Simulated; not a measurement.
# Ca2H2Br2Na2Yb2Se4, a composed functional: a self-consistent calculation at fixed positions

Program: an electronic-structure code (development build), plane waves with its own PAW datasets. The cell is a stack of two films. It was generated, and needn't be a real material.

## Input

Lengths are in Å, energies in eV and positions fractional. Keys for the starting density, mixing and convergence are left out.

```yaml
crystal:
  lattice:
    - [3.995796, -0.011947, -0.024252]
    - [0.024562, -8.162182, 0.043947]
    - [-0.065709, -0.057921, 10.937935]
  atoms:
    - { symbol: Ca, position: [0.36005, 0.452157, 0.255474] }
    - { symbol: Ca, position: [0.84043, 0.19177, 0.094259] }
    - { symbol: H, position: [0.333828, 0.324305, 0.076245] }
    - { symbol: H, position: [0.846395, 0.330154, 0.245718] }
    - { symbol: Br, position: [0.377154, 0.003806, 0.256424] }
    - { symbol: Br, position: [0.82868, 0.661463, 0.084162] }
    - { symbol: Na, position: [0.892964, 0.750783, 0.527609] }
    - { symbol: Na, position: [0.392155, 0.530259, 0.800481] }
    - { symbol: Yb, position: [0.878542, 0.265425, 0.515775] }
    - { symbol: Yb, position: [0.362843, 0.023992, 0.810146] }
    - { symbol: Se, position: [0.359296, 0.511794, 0.518147] }
    - { symbol: Se, position: [0.849366, 0.277473, 0.79598] }
    - { symbol: Se, position: [0.379962, 0.038576, 0.536563] }
    - { symbol: Se, position: [0.879078, 0.808775, 0.815884] }
kpoints:
  mp_grid: { grid: [5, 3, 2], shift: [0.5, 0.0, 0.0] }
magnetization:
  spin_polarized: false
scf:
  occupations: { method: fermi_dirac }
  lower_state_search: "off"
hamiltonian:
  pseudopotentials: { kind: paw }
  xc:
    exchange: { pbe: { weight: 1.0, kappa: 0.899, mu: 0.1967 } }
    correlation: { pbe: { weight: 1.0, beta: 0.0871 } }
basis:
  ecutwfc: 420
```

## Result

- Free energy: -61490.3849 eV per cell, -4392.1704 eV per atom (its zero depends on the PAW datasets)
- Energy extrapolated to zero smearing: -61490.1605 eV per cell
- Valence electrons: 166
- k-points at the start of the run: 16
- Spin: not polarised

Electrons near each atom are the smooth valence density's integral over a sphere (radii in Å: Ca 1.40, H 0.66, Br 1.40, Na 1.40, Yb 1.40, Se 1.40). The spheres may overlap, only waves up to 11 Å⁻¹ are summed, and the values aren't ionic charges.

| Atom | Electrons |
|---|---|
| Ca 1 | 8.41 |
| Ca 2 | 8.42 |
| H 3 | 0.65 |
| H 4 | 0.68 |
| Br 5 | 6.04 |
| Br 6 | 6.02 |
| Na 7 | 8.27 |
| Na 8 | 8.24 |
| Yb 9 | 21.99 |
| Yb 10 | 22.04 |
| Se 11 | 15.11 |
| Se 12 | 15.04 |
| Se 13 | 15.07 |
| Se 14 | 15.07 |

Long-wave Fourier components of the smooth valence density, as its integral over the cell times exp(-iG·r), in electrons:

| h k l | d, Å | Re | Im |
|---|---|---|---|
| 0 0 1 | 10.937 | -26.3 | 41.9 |
| 0 1 0 | 8.162 | 10.8 | -26.5 |
| 0 1 1 | 6.575 | 7.34 | 32.3 |
| 0 1 -1 | 6.508 | 10.3 | -5.28 |
| 0 0 2 | 5.468 | 3.15 | 8.60 |
| 0 1 2 | 4.566 | -17.6 | 0.70 |
| 0 1 -2 | 4.521 | -4.33 | -17.2 |
| 0 2 0 | 4.081 | 3.38 | -2.72 |
| 1 0 0 | 3.995 | -1.00 | 0.43 |
| 0 2 1 | 3.837 | -5.74 | -1.88 |
| 0 2 -1 | 3.810 | -0.48 | 0.66 |
| 1 0 -1 | 3.768 | 3.84 | 5.92 |
| 1 0 1 | 3.738 | 0.03 | 9.77 |
| 0 0 3 | 3.646 | -88.3 | -2.92 |

This state isn't known to be the ground state.
